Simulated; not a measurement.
# K4O6Pb4, r2SCAN: a self-consistent calculation at fixed positions

Program: an electronic-structure code (development build), plane waves with its own PAW datasets. The cell matches entry 1527769 of the Crystallography Open Database, at 1.034 times its volume per atom.

## Input

Lengths are in Å, energies in eV and positions fractional. Keys for the starting density, mixing and convergence are left out.

```yaml
crystal:
  lattice:
    - [-4.256993, 4.256993, 4.256993]
    - [4.256993, -4.256993, 4.256993]
    - [4.256993, 4.256993, -4.256993]
  atoms:
    - { symbol: K, position: [0.0464, 0.0464, 0.0464] }
    - { symbol: K, position: [0.5, 0.0, 0.4536] }
    - { symbol: K, position: [0.4536, 0.5, 0.0] }
    - { symbol: K, position: [0.0, 0.4536, 0.5] }
    - { symbol: O, position: [0.25, 0.5387, 0.2887] }
    - { symbol: O, position: [0.75, 0.9613, 0.2113] }
    - { symbol: O, position: [0.2887, 0.25, 0.5387] }
    - { symbol: O, position: [0.2113, 0.75, 0.9613] }
    - { symbol: O, position: [0.5387, 0.2887, 0.25] }
    - { symbol: O, position: [0.9613, 0.2113, 0.75] }
    - { symbol: Pb, position: [0.5124, 0.5124, 0.5124] }
    - { symbol: Pb, position: [0.5, 0.0, 0.9876] }
    - { symbol: Pb, position: [0.9876, 0.5, 0.0] }
    - { symbol: Pb, position: [0.0, 0.9876, 0.5] }
kpoints:
  mp_grid: { grid: [3, 3, 3], shift: [0.0, 0.0, 0.0] }
magnetization:
  spin_polarized: false
scf:
  occupations: { method: fermi_dirac }
  lower_state_search: "off"
hamiltonian:
  pseudopotentials: { kind: paw }
  xc: r2scan
total_charge: 1
basis:
  ecutwfc: 500
```

## Result

- Free energy: -57274.6219 eV per cell, -4091.0444 eV per atom (its zero depends on the PAW datasets)
- Energy extrapolated to zero smearing: -57274.5551 eV per cell
- Valence electrons: 127
- k-points at the start of the run: 4
- Spin: not polarised

Electrons near each atom are the smooth valence density's integral over a sphere (radii in Å: K 1.40, O 0.95, Pb 1.40). The spheres may overlap, only waves up to 11 Å⁻¹ are summed, and the values aren't ionic charges.

| Atom | Electrons |
|---|---|
| K 1 | 7.84 |
| K 2 | 7.84 |
| K 3 | 7.84 |
| K 4 | 7.84 |
| O 5 | 5.60 |
| O 6 | 5.60 |
| O 7 | 5.60 |
| O 8 | 5.60 |
| O 9 | 5.60 |
| O 10 | 5.60 |
| Pb 11 | 11.99 |
| Pb 12 | 11.99 |
| Pb 13 | 11.99 |
| Pb 14 | 11.99 |

Long-wave Fourier components of the smooth valence density, as its integral over the cell times exp(-iG·r), in electrons:

| h k l | d, Å | Re | Im |
|---|---|---|---|
| 0 0 1 | 6.020 | 0.00 | -10.9 |
| 0 1 0 | 6.020 | 0.00 | -10.9 |
| 0 1 -1 | 6.020 | 0.00 | 10.9 |
| 1 0 0 | 6.020 | 0.00 | -10.9 |
| 1 0 -1 | 6.020 | 0.00 | -10.9 |
| 1 -1 0 | 6.020 | 0.00 | 10.9 |
| 1 1 -1 | 4.257 | -23.7 | 0.00 |
| 1 -1 1 | 4.257 | -23.7 | 0.00 |
| 1 -1 -1 | 4.257 | -23.7 | 0.00 |
| 0 2 -1 | 3.476 | -3.53 | 7.50 |
| 1 1 0 | 3.476 | 3.53 | 7.50 |
| 1 1 -2 | 3.476 | -3.53 | -7.50 |
| 2 0 -1 | 3.476 | 3.53 | -7.50 |
| 0 1 1 | 3.476 | 3.53 | 7.50 |

This state isn't known to be the ground state.
